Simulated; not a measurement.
# N6Pb4V2Ge4, a composed functional: a self-consistent calculation at fixed positions

Program: an electronic-structure code (development build), plane waves with its own PAW datasets. The cell is a known structure type with other elements put in, at an estimated volume. It was generated, and needn't be a real material.

## Input

Lengths are in Å, energies in eV and positions fractional. Keys for the starting density, mixing and convergence are left out.

```yaml
crystal:
  lattice:
    - [5.701995, 0.0, 0.0]
    - [-0.915932, 6.882926, 0.0]
    - [-1.289132, -0.901201, 7.552055]
  atoms:
    - { symbol: "N", position: [0.9345, 0.078, 0.8591] }
    - { symbol: "N", position: [0.0655, 0.922, 0.1409] }
    - { symbol: "N", position: [0.3392, 0.3044, 0.8423] }
    - { symbol: "N", position: [0.6608, 0.6956, 0.1577] }
    - { symbol: Pb, position: [0.3741, 0.8763, 0.8243] }
    - { symbol: Pb, position: [0.6259, 0.1237, 0.1757] }
    - { symbol: V, position: [0.2422, 0.1502, 0.9846] }
    - { symbol: V, position: [0.7578, 0.8498, 0.0154] }
    - { symbol: Ge, position: [0.2559, 0.3705, 0.6538] }
    - { symbol: Ge, position: [0.7441, 0.6295, 0.3462] }
    - { symbol: "N", position: [0.9853, 0.266, 0.5792] }
    - { symbol: "N", position: [0.0147, 0.734, 0.4208] }
    - { symbol: Pb, position: [0.1966, 0.377, 0.2017] }
    - { symbol: Pb, position: [0.8034, 0.623, 0.7983] }
    - { symbol: Ge, position: [0.8169, 0.1262, 0.6713] }
    - { symbol: Ge, position: [0.1831, 0.8738, 0.3287] }
kpoints:
  mp_grid: { grid: [3, 3, 3], shift: [0.0, 0.5, 0.5] }
magnetization:
  spin_polarized: false
scf:
  occupations: { method: cold, width: 0.0528 }
  lower_state_search: "off"
hamiltonian:
  pseudopotentials: { kind: paw }
  xc: { exchange: r2scan, correlation: pbe }
total_charge: 2
basis:
  ecutwfc: 500
```

## Result

- Free energy: -73025.5615 eV per cell, -4564.0976 eV per atom (its zero depends on the PAW datasets)
- Energy extrapolated to zero smearing: -73025.5625 eV per cell
- Valence electrons: 166
- k-points at the start of the run: 14
- Spin: not polarised

Electrons near each atom are the smooth valence density's integral over a sphere (radii in Å: N 1.02, Pb 1.40, V 1.40, Ge 1.40). The spheres may overlap, only waves up to 11 Å⁻¹ are summed, and the values aren't ionic charges.

| Atom | Electrons |
|---|---|
| N 1 | 5.24 |
| N 2 | 5.24 |
| N 3 | 5.27 |
| N 4 | 5.27 |
| Pb 5 | 12.11 |
| Pb 6 | 12.11 |
| V 7 | 13.76 |
| V 8 | 13.76 |
| Ge 9 | 14.65 |
| Ge 10 | 14.65 |
| N 11 | 5.45 |
| N 12 | 5.45 |
| Pb 13 | 11.98 |
| Pb 14 | 11.98 |
| Ge 15 | 14.80 |
| Ge 16 | 14.80 |

Long-wave Fourier components of the smooth valence density, as its integral over the cell times exp(-iG·r), in electrons:

| h k l | d, Å | Re | Im |
|---|---|---|---|
| 0 0 1 | 7.552 | 18.0 | 0.00 |
| 0 1 0 | 6.834 | 18.2 | 0.00 |
| 1 0 0 | 5.558 | 14.1 | 0.00 |
| 0 1 -1 | 5.396 | 3.69 | 0.00 |
| 1 0 -1 | 4.924 | -13.0 | 0.00 |
| 0 1 1 | 4.793 | 37.6 | 0.00 |
| 1 -1 0 | 4.669 | 26.7 | 0.00 |
| 1 0 1 | 4.132 | -11.9 | 0.00 |
| 1 -1 -1 | 4.106 | 34.0 | 0.00 |
| 1 1 0 | 4.026 | -24.2 | 0.00 |
| 1 1 -1 | 3.893 | -24.1 | 0.00 |
| 1 -1 1 | 3.850 | -5.84 | 0.00 |
| 0 0 2 | 3.776 | -26.3 | 0.00 |
| 0 1 -2 | 3.485 | 45.8 | 0.00 |

This state isn't known to be the ground state.
